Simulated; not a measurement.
# Cr2, PBE: a self-consistent calculation at fixed positions

Program: an electronic-structure code (development build), plane waves with its own PAW datasets. The cell is a known structure type with other elements put in, then strained and with its atoms displaced. It was generated, and needn't be a real material.

## Input

Lengths are in Å, energies in eV and positions fractional. Keys for the starting density, mixing and convergence are left out.

```yaml
crystal:
  lattice:
    - [2.757197, -0.073624, 0.049956]
    - [-1.442359, 2.337859, -0.021644]
    - [0.078121, 0.006021, 4.264341]
  atoms:
    - { symbol: Cr, position: [0.323221, 0.658832, 0.246832] }
    - { symbol: Cr, position: [0.670414, 0.322016, 0.753617] }
kpoints:
  mp_grid: { grid: [8, 8, 4], shift: [0.0, 0.0, 0.0] }
magnetization:
  spin_polarized: false
scf:
  occupations: { method: fermi_dirac, width: 0.0104 }
  lower_state_search: "off"
hamiltonian:
  pseudopotentials: { kind: paw }
  xc: pbe
basis:
  ecutwfc: 420
```

## Result

- Free energy: -6754.2979 eV per cell, -3377.1490 eV per atom (its zero depends on the PAW datasets)
- Energy extrapolated to zero smearing: -6754.2971 eV per cell
- Valence electrons: 28
- k-points at the start of the run: 132
- Spin: not polarised

Electrons near each atom are the smooth valence density's integral over a sphere (radii in Å: Cr 1.40). The spheres may overlap, only waves up to 11 Å⁻¹ are summed, and the values aren't ionic charges.

| Atom | Electrons |
|---|---|
| Cr 1 | 13.54 |
| Cr 2 | 13.54 |

Long-wave Fourier components of the smooth valence density, as its integral over the cell times exp(-iG·r), in electrons:

| h k l | d, Å | Re | Im |
|---|---|---|---|
| 0 0 1 | 4.262 | 0.48 | 0.00 |
| 1 -1 0 | 2.421 | -8.69 | 0.35 |
| 1 0 0 | 2.307 | -7.00 | -0.14 |
| 0 1 0 | 2.299 | -7.39 | -0.45 |
| 1 -1 1 | 2.132 | 11.6 | -0.48 |
| 0 0 2 | 2.131 | -13.9 | 0.04 |
| 1 -1 -1 | 2.078 | -11.6 | 0.45 |
| 1 0 1 | 2.057 | -12.1 | -0.23 |
| 0 1 1 | 2.027 | 11.4 | 0.67 |
| 0 1 -1 | 2.019 | -11.6 | -0.72 |
| 1 0 -1 | 2.002 | 11.4 | 0.24 |
| 1 -1 2 | 1.624 | 5.87 | -0.25 |
| 1 0 2 | 1.592 | 4.17 | 0.07 |
| 1 -1 -2 | 1.576 | 4.95 | -0.18 |

This state isn't known to be the ground state.
